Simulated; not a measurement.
# SmO6Ba2Re, a composed functional: a self-consistent calculation at fixed positions

Program: an electronic-structure code (development build), plane waves with its own PAW datasets. The cell is a slab in vacuum. It was generated, and needn't be a real material.

## Input

Lengths are in Å, energies in eV and positions fractional. Keys for the starting density, mixing and convergence are left out.

```yaml
crystal:
  lattice:
    - [6.195011, 0.0, 0.0]
    - [0.030627, 8.462125, 0.0]
    - [0.0, 0.0, 18.58136631]
  atoms:
    - { symbol: Sm, position: [0.13061, 0.622766, 0.46220658] }
    - { symbol: O, position: [0.110243, 0.389316, 0.47201441] }
    - { symbol: O, position: [0.382768, 0.130028, 0.54206131] }
    - { symbol: O, position: [0.131541, 0.865784, 0.45744752] }
    - { symbol: O, position: [0.390031, 0.60599, 0.54255248] }
    - { symbol: O, position: [0.873625, 0.617289, 0.54226704] }
    - { symbol: O, position: [0.880105, 0.118458, 0.53888033] }
    - { symbol: Ba, position: [0.617731, 0.369343, 0.45983819] }
    - { symbol: Ba, position: [0.65565, 0.88066, 0.46045536] }
    - { symbol: Re, position: [0.130276, 0.107102, 0.46016992] }
kpoints:
  mp_grid: { grid: [3, 2, 1], shift: [0.5, 0.0, 0.0] }
magnetization:
  spin_polarized: false
scf:
  occupations: { method: fermi_dirac }
  lower_state_search: "off"
hamiltonian:
  pseudopotentials: { kind: paw }
  xc: { exchange: { pbe: 0.33, rpw86: 0.67 }, correlation: lda }
efield:
  axis: 3
  dipole_correction: true
basis:
  ecutwfc: 420
```

## Result

- Free energy: -34933.9027 eV per cell, -3493.3903 eV per atom (its zero depends on the PAW datasets)
- Energy extrapolated to zero smearing: -34933.5682 eV per cell
- Valence electrons: 87
- k-points at the start of the run: 4
- Spin: not polarised

Electrons near each atom are the smooth valence density's integral over a sphere (radii in Å: Sm 1.40, O 0.95, Ba 1.40, Re 1.40). The spheres may overlap, only waves up to 11 Å⁻¹ are summed, and the values aren't ionic charges.

| Atom | Electrons |
|---|---|
| Sm 1 | 14.22 |
| O 2 | 5.60 |
| O 3 | 5.37 |
| O 4 | 5.67 |
| O 5 | 5.43 |
| O 6 | 5.44 |
| O 7 | 5.40 |
| Ba 8 | 7.29 |
| Ba 9 | 7.29 |
| Re 10 | 13.17 |

Long-wave Fourier components of the smooth valence density, as its integral over the cell times exp(-iG·r), in electrons:

| h k l | d, Å | Re | Im |
|---|---|---|---|
| 0 0 1 | 18.581 | -82.8 | -8.14 |
| 0 0 2 | 9.291 | 71.3 | 14.4 |
| 0 1 0 | 8.462 | -0.62 | 1.03 |
| 0 1 1 | 7.701 | 1.30 | -1.88 |
| 0 1 -1 | 7.701 | 0.16 | -0.04 |
| 0 1 2 | 6.256 | -2.14 | 2.31 |
| 0 1 -2 | 6.256 | 0.16 | -0.83 |
| 1 0 0 | 6.195 | 16.3 | -15.6 |
| 0 0 3 | 6.194 | -55.0 | -18.0 |
| 1 0 1 | 5.877 | -19.5 | 11.0 |
| 1 0 -1 | 5.877 | -12.0 | 19.1 |
| 1 0 2 | 5.154 | 21.3 | -5.72 |
| 1 0 -2 | 5.154 | 6.95 | -21.0 |
| 1 1 0 | 5.007 | 1.31 | 2.90 |

This state isn't known to be the ground state.
